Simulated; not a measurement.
# Cl4Os, a composed functional: a self-consistent calculation at fixed positions

Program: an electronic-structure code (development build), plane waves with its own PAW datasets. The cell is strained, with displaced atoms. It was generated, and needn't be a real material.

## Input

Lengths are in Å, energies in eV and positions fractional. Keys for the starting density, mixing and convergence are left out.

```yaml
crystal:
  lattice:
    - [3.961634, 4.126294, 0.047961]
    - [3.967374, -4.131761, 0.015981]
    - [-0.028709, -0.013674, -3.463131]
  atoms:
    - { symbol: Cl, position: [0.206615, 0.821558, 0.503247] }
    - { symbol: Cl, position: [0.815683, 0.184674, 0.496703] }
    - { symbol: Os, position: [0.010061, 0.978582, 0.028732] }
    - { symbol: Cl, position: [0.279212, 0.293311, 0.992846] }
    - { symbol: Cl, position: [0.738548, 0.700531, 0.992063] }
kpoints:
  mp_grid: { grid: [2, 2, 4], shift: [0, 0, 0] }
magnetization:
  spin_polarized: false
scf:
  occupations: { method: gaussian, width: 0.0212 }
hamiltonian:
  pseudopotentials: { kind: paw }
  xc:
    exchange: hjs_pbesol
    correlation: pbesol
    exx: { coeff: 0.3, omega: 0.155 }
basis:
  ecutwfc: 420
```

## Result

The hybrid ran on the mesh above. Its free energy and density were then corrected to a 3×3×5 mesh, by adding the change that a PBEsol run showed between the two meshes.

- Free energy: -15568.3227 eV per cell, -3113.6645 eV per atom (its zero depends on the PAW datasets)
- Valence electrons: 44
- k-points at the start of the run: 12
- Spin: not polarised

Electrons near each atom are the smooth valence density's integral over a sphere (radii in Å: Cl 1.28, Os 1.40). The spheres may overlap, only waves up to 11 Å⁻¹ are summed, and the values aren't ionic charges.

| Atom | Electrons |
|---|---|
| Cl 1 | 6.40 |
| Cl 2 | 6.30 |
| Os 3 | 15.11 |
| Cl 4 | 6.23 |
| Cl 5 | 6.31 |

Long-wave Fourier components of the smooth valence density, as its integral over the cell times exp(-iG·r), in electrons:

| h k l | d, Å | Re | Im |
|---|---|---|---|
| 0 1 0 | 5.723 | 14.6 | 1.52 |
| 1 0 0 | 5.715 | 15.7 | -1.04 |
| 1 -1 0 | 4.129 | 13.9 | -2.58 |
| 1 1 0 | 3.964 | 11.6 | 0.36 |
| 0 0 1 | 3.463 | 9.99 | -1.48 |
| 1 0 -1 | 2.984 | 5.58 | 1.25 |
| 0 1 -1 | 2.971 | 3.81 | 2.95 |
| 0 1 1 | 2.954 | 3.96 | -0.45 |
| 1 0 1 | 2.939 | 5.58 | -2.02 |
| 0 2 0 | 2.862 | -1.33 | 2.24 |
| 2 0 0 | 2.857 | -2.60 | 0.30 |
| 1 -1 -1 | 2.663 | 17.1 | -1.06 |
| 1 -1 1 | 2.643 | 17.1 | -3.31 |
| 1 1 -1 | 2.629 | -3.21 | 2.91 |

This state isn't known to be the ground state.
